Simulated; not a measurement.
# In5IrNd, PBE: a self-consistent calculation at fixed positions

Program: an electronic-structure code (development build), plane waves with its own PAW datasets. The cell is a known structure type with other elements put in, then strained and with its atoms displaced. It was generated, and needn't be a real material.

## Input

Lengths are in Å, energies in eV and positions fractional. Keys for the starting density, mixing and convergence are left out.

```yaml
crystal:
  lattice:
    - [4.674858, -0.150308, 0.039651]
    - [-0.150308, 4.49327, 0.059397]
    - [0.063534, 0.095174, 7.581582]
  atoms:
    - { symbol: In, position: [0.495045, 0.493334, 0.004867] }
    - { symbol: Ir, position: [0.001185, 0.995822, 0.497013] }
    - { symbol: In, position: [0.495006, 0.995877, 0.295614] }
    - { symbol: In, position: [0.994483, 0.483775, 0.287188] }
    - { symbol: In, position: [0.500633, 0.985853, 0.691411] }
    - { symbol: In, position: [0.010053, 0.476966, 0.708939] }
    - { symbol: Nd, position: [0.011216, 0.992024, 0.00085] }
kpoints:
  mp_grid: { grid: [4, 4, 3], shift: [0.5, 0.0, 0.5] }
magnetization:
  spin_polarized: false
scf:
  occupations: { method: fermi_dirac }
  lower_state_search: "off"
hamiltonian:
  pseudopotentials: { kind: paw }
  xc: pbe
basis:
  ecutwfc: 420
```

## Result

- Free energy: -47256.4163 eV per cell, -6750.9166 eV per atom (its zero depends on the PAW datasets)
- Energy extrapolated to zero smearing: -47256.1338 eV per cell
- Valence electrons: 96
- k-points at the start of the run: 24
- Spin: not polarised

Electrons near each atom are the smooth valence density's integral over a sphere (radii in Å: In 1.40, Ir 1.40, Nd 1.40). The spheres may overlap, only waves up to 11 Å⁻¹ are summed, and the values aren't ionic charges.

| Atom | Electrons |
|---|---|
| In 1 | 11.55 |
| Ir 2 | 16.00 |
| In 3 | 11.56 |
| In 4 | 11.59 |
| In 5 | 11.54 |
| In 6 | 11.57 |
| Nd 7 | 11.66 |

Long-wave Fourier components of the smooth valence density, as its integral over the cell times exp(-iG·r), in electrons:

| h k l | d, Å | Re | Im |
|---|---|---|---|
| 0 0 1 | 7.579 | -4.89 | -1.10 |
| 1 0 0 | 4.667 | 13.4 | -1.68 |
| 0 1 0 | 4.485 | 13.2 | -0.89 |
| 1 0 1 | 4.006 | -11.1 | -0.52 |
| 1 0 -1 | 3.942 | -12.1 | -0.85 |
| 0 1 1 | 3.906 | -14.5 | -0.26 |
| 0 1 -1 | 3.816 | -14.1 | 0.08 |
| 0 0 2 | 3.789 | -0.51 | -1.74 |
| 1 -1 0 | 3.346 | -6.23 | 1.63 |
| 1 1 0 | 3.132 | -6.30 | -2.22 |
| 1 -1 -1 | 3.068 | 14.5 | -1.28 |
| 1 -1 1 | 3.053 | 10.9 | -1.36 |
| 1 0 2 | 2.968 | 7.16 | 1.00 |
| 0 1 2 | 2.933 | 9.97 | 1.29 |

This state isn't known to be the ground state.
